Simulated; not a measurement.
# Se8Ga2Sc3Sr, PBE: a self-consistent calculation at fixed positions

Program: an electronic-structure code (development build), plane waves with its own PAW datasets. The cell is a slab in vacuum. It was generated, and needn't be a real material.

## Input

Lengths are in Å, energies in eV and positions fractional. Keys for the starting density, mixing and convergence are left out.

```yaml
crystal:
  lattice:
    - [10.231666, 0.0, 0.0]
    - [-1.014849, -10.986555, 0.0]
    - [0.0, 0.0, 16.045065]
  atoms:
    - { symbol: Se, position: [0.898042, 0.42235, 0.139975] }
    - { symbol: Se, position: [0.365142, 0.287715, 0.021628] }
    - { symbol: Se, position: [0.571774, 0.597887, 0.130646] }
    - { symbol: Se, position: [0.873546, 0.785886, 0.031057] }
    - { symbol: Se, position: [0.063503, 0.113652, 0.137426] }
    - { symbol: Se, position: [0.230133, 0.61323, 0.026046] }
    - { symbol: Se, position: [0.423083, 0.935586, 0.142985] }
    - { symbol: Se, position: [0.708796, 0.106819, 0.040656] }
    - { symbol: Ga, position: [0.772718, 0.559606, 0.067199] }
    - { symbol: Ga, position: [0.512155, 0.161644, 0.108929] }
    - { symbol: Sc, position: [0.643831, 0.849554, 0.083531] }
    - { symbol: Sc, position: [0.142746, 0.348009, 0.078786] }
    - { symbol: Sc, position: [0.824273, 0.170174, 0.188346] }
    - { symbol: Sr, position: [0.144167, 0.854753, 0.077523] }
kpoints:
  mp_grid: { grid: [2, 2, 1], shift: [0.5, 0.5, 0.0] }
magnetization:
  spin_polarized: false
scf:
  occupations: { method: fermi_dirac }
  lower_state_search: "off"
hamiltonian:
  pseudopotentials: { kind: paw }
  xc: pbe
basis:
  ecutwfc: 420
```

## Result

- Free energy: -61278.5659 eV per cell, -4377.0404 eV per atom (its zero depends on the PAW datasets)
- Energy extrapolated to zero smearing: -61278.4249 eV per cell
- Valence electrons: 197
- k-points at the start of the run: 2
- Spin: not polarised

Electrons near each atom are the smooth valence density's integral over a sphere (radii in Å: Se 1.40, Ga 1.40, Sc 1.40, Sr 1.40). The spheres may overlap, only waves up to 11 Å⁻¹ are summed, and the values aren't ionic charges.

| Atom | Electrons |
|---|---|
| Se 1 | 14.98 |
| Se 2 | 14.92 |
| Se 3 | 14.88 |
| Se 4 | 15.00 |
| Se 5 | 14.95 |
| Se 6 | 14.80 |
| Se 7 | 14.97 |
| Se 8 | 14.98 |
| Ga 9 | 11.89 |
| Ga 10 | 11.84 |
| Sc 11 | 9.28 |
| Sc 12 | 9.25 |
| Sc 13 | 9.30 |
| Sr 14 | 7.99 |

Long-wave Fourier components of the smooth valence density, as its integral over the cell times exp(-iG·r), in electrons:

| h k l | d, Å | Re | Im |
|---|---|---|---|
| 0 0 1 | 16.045 | 156 | -97.7 |
| 0 1 0 | 10.987 | 5.13 | -9.58 |
| 1 0 0 | 10.188 | -3.04 | 16.8 |
| 0 1 1 | 9.065 | -11.0 | -10.2 |
| 0 1 -1 | 9.065 | 11.3 | 5.95 |
| 1 0 1 | 8.601 | 10.6 | 10.8 |
| 1 0 -1 | 8.601 | -17.8 | 8.56 |
| 0 0 2 | 8.023 | 65.0 | -133 |
| 1 -1 0 | 7.839 | -4.26 | 4.74 |
| 1 1 0 | 7.150 | -17.0 | -0.87 |
| 1 -1 1 | 7.043 | 6.91 | 9.01 |
| 1 -1 -1 | 7.043 | -4.08 | -8.17 |
| 1 1 1 | 6.531 | -45.2 | 19.3 |
| 1 1 -1 | 6.531 | 9.19 | 10.2 |

This state isn't known to be the ground state.
